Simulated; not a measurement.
# S4Ge2, RPBE: a self-consistent calculation at fixed positions

Program: an electronic-structure code (development build), plane waves with its own PAW datasets. The cell is a slab in vacuum. It was generated, and needn't be a real material.

## Input

Lengths are in Å, energies in eV and positions fractional. Keys for the starting density, mixing and convergence are left out.

```yaml
crystal:
  lattice:
    - [5.689241, 0.0, 0.0]
    - [2.679519, 4.685544, 0.0]
    - [0.0, 0.0, 20.64270905]
  atoms:
    - { symbol: S, position: [0.727883, 0.147641, 0.58823234] }
    - { symbol: S, position: [0.083619, 0.412969, 0.52182816] }
    - { symbol: S, position: [0.436258, 0.768663, 0.47360515] }
    - { symbol: S, position: [0.776474, 0.108828, 0.41176766] }
    - { symbol: Ge, position: [0.798906, 0.852017, 0.50541597] }
    - { symbol: Ge, position: [0.445921, 0.500138, 0.55746845] }
kpoints:
  mp_grid: { grid: [4, 4, 1], shift: [0.5, 0.5, 0.0] }
magnetization:
  spin_polarized: false
scf:
  occupations: { method: fermi_dirac }
  lower_state_search: "off"
hamiltonian:
  pseudopotentials: { kind: paw }
  xc: rpbe
efield:
  axis: 3
  dipole_correction: true
  amplitude: -0.297
basis:
  ecutwfc: 420
```

## Result

- Free energy: -12221.4573 eV per cell, -2036.9095 eV per atom (its zero depends on the PAW datasets)
- Energy extrapolated to zero smearing: -12221.3750 eV per cell
- Valence electrons: 52
- k-points at the start of the run: 8
- Spin: not polarised

Electrons near each atom are the smooth valence density's integral over a sphere (radii in Å: S 1.32, Ge 1.40). The spheres may overlap, only waves up to 11 Å⁻¹ are summed, and the values aren't ionic charges.

| Atom | Electrons |
|---|---|
| S 1 | 5.76 |
| S 2 | 5.34 |
| S 3 | 5.20 |
| S 4 | 5.02 |
| Ge 5 | 13.24 |
| Ge 6 | 13.48 |

Long-wave Fourier components of the smooth valence density, as the integral over the cell of the density times exp(-iG·r), in electrons:

| h k l | d, Å | Re | Im |
|---|---|---|---|
| 0 0 1 | 20.643 | -48.5 | 5.19 |
| 0 0 2 | 10.321 | 39.0 | -9.44 |
| 0 0 3 | 6.881 | -26.8 | 12.1 |
| 0 0 4 | 5.161 | 15.2 | -13.0 |
| 1 0 0 | 4.939 | -7.60 | 12.0 |
| 1 0 1 | 4.803 | 7.82 | -14.2 |
| 1 0 -1 | 4.803 | 5.85 | -7.61 |
| 1 1 0 | 4.787 | 7.37 | 15.1 |
| 0 1 0 | 4.686 | -1.97 | 5.07 |
| 1 1 1 | 4.663 | -8.12 | -11.1 |
| 1 1 -1 | 4.663 | -3.27 | -16.6 |
| 0 1 1 | 4.569 | 3.17 | -10.7 |
| 0 1 -1 | 4.569 | 1.00 | -1.16 |
| 1 0 2 | 4.455 | -6.48 | 14.0 |

This state isn't known to be the ground state.
